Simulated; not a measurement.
# Zn2S2, Hartree-Fock: a self-consistent calculation at fixed positions

Program: an electronic-structure code (development build), plane waves with its own PAW datasets. The cell is strained, with displaced atoms. It was generated, and needn't be a real material.

## Input

Lengths are in Å, energies in eV and positions fractional. Keys for the starting density, mixing and convergence are left out.

```yaml
crystal:
  lattice:
    - [1.928672, 3.340763, -0.000163]
    - [-1.927763, 3.340238, -0.001066]
    - [0.001477, -0.00116, 6.302996]
  atoms:
    - { symbol: Zn, position: [0.6964, 0.663769, 0.994016] }
    - { symbol: Zn, position: [0.344385, 0.343084, 0.489823] }
    - { symbol: S, position: [0.67021, 0.634525, 0.383277] }
    - { symbol: S, position: [0.352721, 0.316833, 0.888084] }
kpoints:
  mp_grid: { grid: [3, 3, 2], shift: [0, 0, 0] }
magnetization:
  spin_polarized: false
scf:
  occupations: { method: fermi_dirac }
hamiltonian:
  pseudopotentials: { kind: paw }
  xc: hf
basis:
  ecutwfc: 420
```

## Result

The hybrid ran on the mesh above. Its free energy and density were then corrected to a 5×5×3 mesh, by adding the change that a PBE run showed between the two meshes.

- Free energy: -8341.5687 eV per cell, -2085.3922 eV per atom (its zero depends on the PAW datasets)
- Valence electrons: 36
- k-points at the start of the run: 10
- Spin: not polarised

Electrons near each atom are the smooth valence density's integral over a sphere (radii in Å: Zn 1.40, S 1.32). The spheres may overlap, only waves up to 11 Å⁻¹ are summed, and the values aren't ionic charges.

| Atom | Electrons |
|---|---|
| Zn 1 | 11.32 |
| Zn 2 | 11.32 |
| S 3 | 5.58 |
| S 4 | 5.55 |

Long-wave Fourier components of the smooth valence density, as its integral over the cell times exp(-iG·r), in electrons:

| h k l | d, Å | Re | Im |
|---|---|---|---|
| 0 0 1 | 6.303 | 0.12 | -0.40 |
| 1 1 0 | 3.341 | -11.7 | 1.12 |
| 1 0 0 | 3.340 | -11.4 | 1.27 |
| 0 1 0 | 3.340 | -12.9 | -0.34 |
| 0 0 2 | 3.151 | 18.0 | 7.58 |
| 1 1 -1 | 2.952 | -0.06 | -10.3 |
| 1 0 1 | 2.952 | 3.80 | 11.6 |
| 0 1 -1 | 2.952 | -1.36 | 10.3 |
| 1 0 -1 | 2.951 | -0.51 | 11.5 |
| 1 1 1 | 2.951 | -4.87 | -10.8 |
| 0 1 1 | 2.950 | 2.92 | 11.5 |
| 1 1 -2 | 2.293 | -7.19 | 2.96 |
| 0 1 -2 | 2.293 | -8.41 | 2.36 |
| 1 0 2 | 2.293 | -6.48 | -1.35 |

This state isn't known to be the ground state.
